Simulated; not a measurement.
# W4Li2Cl10, r2SCAN: a self-consistent calculation at fixed positions

Program: an electronic-structure code (development build), plane waves with its own PAW datasets. The cell is a known structure type with other elements put in, then strained and with its atoms displaced. It was generated, and needn't be a real material.

## Input

Lengths are in Å, energies in eV and positions fractional. Keys for the starting density, mixing and convergence are left out.

```yaml
crystal:
  lattice:
    - [6.991101, -0.111443, -0.088985]
    - [-0.070751, 6.428216, 0.148856]
    - [-0.177676, 0.153899, 7.973448]
  atoms:
    - { symbol: W, position: [0.503073, 0.007287, 0.178808] }
    - { symbol: W, position: [0.019925, 0.481589, 0.457796] }
    - { symbol: W, position: [0.569585, 0.037032, 0.696277] }
    - { symbol: W, position: [0.922482, 0.537083, 0.919554] }
    - { symbol: Li, position: [0.348534, 0.585109, 0.900446] }
    - { symbol: Li, position: [0.098663, 0.040469, 0.819852] }
    - { symbol: Cl, position: [0.520291, 0.495414, 0.442653] }
    - { symbol: Cl, position: [0.000541, 0.98187, 0.163072] }
    - { symbol: Cl, position: [0.155396, 0.728955, 0.722802] }
    - { symbol: Cl, position: [0.875921, 0.231539, 0.697288] }
    - { symbol: Cl, position: [0.690475, 0.756036, 0.434841] }
    - { symbol: Cl, position: [0.340618, 0.196667, 0.451528] }
    - { symbol: Cl, position: [0.183849, 0.675136, 0.169497] }
    - { symbol: Cl, position: [0.826469, 0.260836, 0.194523] }
    - { symbol: Cl, position: [0.346283, 0.233186, 0.922256] }
    - { symbol: Cl, position: [0.620869, 0.75904, 0.935935] }
kpoints:
  mp_grid: { grid: [3, 3, 3], shift: [0.0, 0.5, 0.0] }
magnetization:
  spin_polarized: false
scf:
  occupations: { method: fermi_dirac }
  lower_state_search: "off"
hamiltonian:
  pseudopotentials: { kind: paw }
  xc: r2scan
basis:
  ecutwfc: 500
```

## Result

- Free energy: -52821.5713 eV per cell, -3301.3482 eV per atom (its zero depends on the PAW datasets)
- Energy extrapolated to zero smearing: -52821.2453 eV per cell
- Valence electrons: 132
- k-points at the start of the run: 14
- Spin: not polarised

Electrons near each atom are the smooth valence density's integral over a sphere (radii in Å: W 1.40, Li 1.40, Cl 1.28). The spheres may overlap, only waves up to 11 Å⁻¹ are summed, and the values aren't ionic charges.

| Atom | Electrons |
|---|---|
| W 1 | 11.95 |
| W 2 | 11.94 |
| W 3 | 12.09 |
| W 4 | 12.04 |
| Li 5 | 3.30 |
| Li 6 | 3.11 |
| Cl 7 | 6.38 |
| Cl 8 | 6.30 |
| Cl 9 | 6.30 |
| Cl 10 | 6.32 |
| Cl 11 | 6.30 |
| Cl 12 | 6.23 |
| Cl 13 | 6.22 |
| Cl 14 | 6.22 |
| Cl 15 | 6.26 |
| Cl 16 | 6.29 |

Long-wave Fourier components of the smooth valence density, as its integral over the cell times exp(-iG·r), in electrons:

| h k l | d, Å | Re | Im |
|---|---|---|---|
| 0 0 1 | 7.965 | 2.54 | 1.35 |
| 1 0 0 | 6.986 | -0.02 | 5.52 |
| 0 1 0 | 6.422 | 0.27 | -1.07 |
| 1 0 -1 | 5.343 | 4.86 | -2.00 |
| 1 0 1 | 5.165 | 0.36 | 1.02 |
| 0 1 1 | 5.105 | 7.76 | 4.87 |
| 0 1 -1 | 4.901 | 6.37 | 8.38 |
| 1 -1 0 | 4.790 | -28.7 | 0.16 |
| 1 1 0 | 4.668 | -27.5 | 3.91 |
| 1 -1 -1 | 4.207 | -2.65 | -0.75 |
| 1 1 1 | 4.041 | 0.12 | -5.81 |
| 1 1 -1 | 4.014 | 4.33 | 1.12 |
| 1 -1 1 | 4.009 | -1.50 | -7.82 |
| 0 0 2 | 3.982 | -0.85 | 3.91 |

This state isn't known to be the ground state.
